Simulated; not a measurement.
# Hg6Se4Br4, PBE: a self-consistent calculation at fixed positions

Program: an electronic-structure code (development build), plane waves with its own PAW datasets. The cell is a known structure type with other elements put in, then strained and with its atoms displaced. It was generated, and needn't be a real material.

## Input

Lengths are in Å, energies in eV and positions fractional. Keys for the starting density, mixing and convergence are left out.

```yaml
crystal:
  lattice:
    - [-4.731237, 4.583249, 4.640689]
    - [4.701105, -4.72105, 4.748358]
    - [4.709624, 4.699437, -4.77849]
  atoms:
    - { symbol: Hg, position: [0.247082, 0.553589, 0.302352] }
    - { symbol: Hg, position: [0.754051, 0.944581, 0.199822] }
    - { symbol: Hg, position: [0.300521, 0.257351, 0.549485] }
    - { symbol: Hg, position: [0.201751, 0.747086, 0.950372] }
    - { symbol: Hg, position: [0.552991, 0.304737, 0.25271] }
    - { symbol: Hg, position: [0.946654, 0.199916, 0.748989] }
    - { symbol: Se, position: [0.530905, 0.530046, 0.528529] }
    - { symbol: Se, position: [0.50517, 0.007593, 0.966223] }
    - { symbol: Se, position: [0.970476, 0.504854, 0.999199] }
    - { symbol: Se, position: [0.989263, 0.959685, 0.491472] }
    - { symbol: Br, position: [0.026239, 0.026243, 0.02179] }
    - { symbol: Br, position: [0.501698, 0.997598, 0.477721] }
    - { symbol: Br, position: [0.477442, 0.505245, 0.005577] }
    - { symbol: Br, position: [0.995305, 0.467338, 0.491249] }
kpoints:
  mp_grid: { grid: [3, 3, 3], shift: [0.5, 0.5, 0.0] }
magnetization:
  spin_polarized: false
scf:
  occupations: { method: fermi_dirac }
  lower_state_search: "off"
hamiltonian:
  pseudopotentials: { kind: paw }
  xc: pbe
basis:
  ecutwfc: 420
```

## Result

- Free energy: -115894.5372 eV per cell, -8278.1812 eV per atom (its zero depends on the PAW datasets)
- Energy extrapolated to zero smearing: -115894.5372 eV per cell
- Valence electrons: 212
- k-points at the start of the run: 14
- Spin: not polarised

Electrons near each atom are the smooth valence density's integral over a sphere (radii in Å: Hg 1.40, Se 1.40, Br 1.40). The spheres may overlap, only waves up to 11 Å⁻¹ are summed, and the values aren't ionic charges.

| Atom | Electrons |
|---|---|
| Hg 1 | 18.59 |
| Hg 2 | 18.60 |
| Hg 3 | 18.55 |
| Hg 4 | 18.56 |
| Hg 5 | 18.59 |
| Hg 6 | 18.56 |
| Se 7 | 15.09 |
| Se 8 | 14.99 |
| Se 9 | 15.08 |
| Se 10 | 15.06 |
| Br 11 | 6.03 |
| Br 12 | 6.04 |
| Br 13 | 6.04 |
| Br 14 | 6.04 |

Long-wave Fourier components of the smooth valence density, as its integral over the cell times exp(-iG·r), in electrons:

| h k l | d, Å | Re | Im |
|---|---|---|---|
| 0 1 -1 | 6.699 | -0.54 | 18.4 |
| 1 0 -1 | 6.667 | 0.36 | -18.1 |
| 0 1 0 | 6.624 | -1.84 | -17.6 |
| 1 -1 0 | 6.623 | 0.30 | 19.7 |
| 0 0 1 | 6.592 | -0.69 | -20.1 |
| 1 0 0 | 6.504 | 0.50 | -16.9 |
| 1 -1 -1 | 4.705 | -58.0 | 0.98 |
| 1 1 -1 | 4.693 | -58.3 | 0.23 |
| 1 -1 1 | 4.640 | -59.7 | -2.79 |
| 1 1 -2 | 3.870 | -15.8 | -28.5 |
| 0 2 -1 | 3.859 | -16.9 | 25.8 |
| 1 0 -2 | 3.853 | -16.8 | -31.8 |
| 1 -2 0 | 3.848 | 16.6 | 30.9 |
| 1 -2 1 | 3.844 | -13.8 | -33.9 |

This state isn't known to be the ground state.
